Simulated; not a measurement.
# Cr4V2C4, PBE: a self-consistent calculation at fixed positions

Program: an electronic-structure code (development build), plane waves with its own PAW datasets. The cell is a slab in vacuum. It was generated, and needn't be a real material.

## Input

Lengths are in Å, energies in eV and positions fractional. Keys for the starting density, mixing and convergence are left out.

```yaml
crystal:
  lattice:
    - [7.307819, 0.0, 0.0]
    - [-0.163344, 2.925911, 0.0]
    - [0.0, 0.0, 20.82313386]
  atoms:
    - { symbol: Cr, position: [0.923631, 0.16522, 0.41235091] }
    - { symbol: Cr, position: [0.409739, 0.161118, 0.54702568] }
    - { symbol: Cr, position: [0.071383, 0.157939, 0.54248103] }
    - { symbol: Cr, position: [0.550289, 0.211734, 0.40819984] }
    - { symbol: V, position: [0.733088, 0.669053, 0.51722329] }
    - { symbol: V, position: [0.238429, 0.625705, 0.43982773] }
    - { symbol: C, position: [0.736839, 0.213509, 0.58974199] }
    - { symbol: C, position: [0.233464, 0.654799, 0.59180016] }
    - { symbol: C, position: [0.993942, 0.713, 0.47444621] }
    - { symbol: C, position: [0.499743, 0.703986, 0.48058368] }
kpoints:
  mp_grid: { grid: [3, 6, 1], shift: [0.5, 0.0, 0.0] }
magnetization:
  spin_polarized: false
scf:
  occupations: { method: fermi_dirac }
  lower_state_search: "off"
hamiltonian:
  pseudopotentials: { kind: paw }
  xc: pbe
efield:
  axis: 3
  dipole_correction: true
basis:
  ecutwfc: 420
```

## Result

- Free energy: -20329.0227 eV per cell, -2032.9023 eV per atom (its zero depends on the PAW datasets)
- Energy extrapolated to zero smearing: -20328.7906 eV per cell
- Valence electrons: 98
- k-points at the start of the run: 10
- Spin: not polarised

Electrons near each atom are the smooth valence density's integral over a sphere (radii in Å: Cr 1.40, V 1.40, C 1.06). The spheres may overlap, only waves up to 11 Å⁻¹ are summed, and the values aren't ionic charges.

| Atom | Electrons |
|---|---|
| Cr 1 | 13.46 |
| Cr 2 | 13.63 |
| Cr 3 | 13.70 |
| Cr 4 | 13.23 |
| V 5 | 12.84 |
| V 6 | 12.40 |
| C 7 | 3.36 |
| C 8 | 3.48 |
| C 9 | 4.05 |
| C 10 | 4.00 |

Long-wave Fourier components of the smooth valence density, as its integral over the cell times exp(-iG·r), in electrons:

| h k l | d, Å | Re | Im |
|---|---|---|---|
| 0 0 1 | 20.823 | -89.2 | -7.27 |
| 0 0 2 | 10.412 | 65.9 | 11.0 |
| 1 0 0 | 7.296 | -0.39 | -2.45 |
| 0 0 3 | 6.941 | -35.7 | -9.12 |
| 1 0 1 | 6.886 | 3.25 | 2.70 |
| 1 0 -1 | 6.886 | -2.99 | 2.62 |
| 1 0 2 | 5.975 | -4.38 | -2.82 |
| 1 0 -2 | 5.975 | 5.37 | -3.21 |
| 0 0 4 | 5.206 | 7.24 | 2.11 |
| 1 0 3 | 5.029 | 3.43 | 2.00 |
| 1 0 -3 | 5.029 | -5.64 | 3.58 |
| 1 0 4 | 4.238 | -0.95 | 0.28 |
| 1 0 -4 | 4.238 | 3.58 | -2.86 |
| 0 0 5 | 4.165 | 12.9 | 7.90 |

This state isn't known to be the ground state.
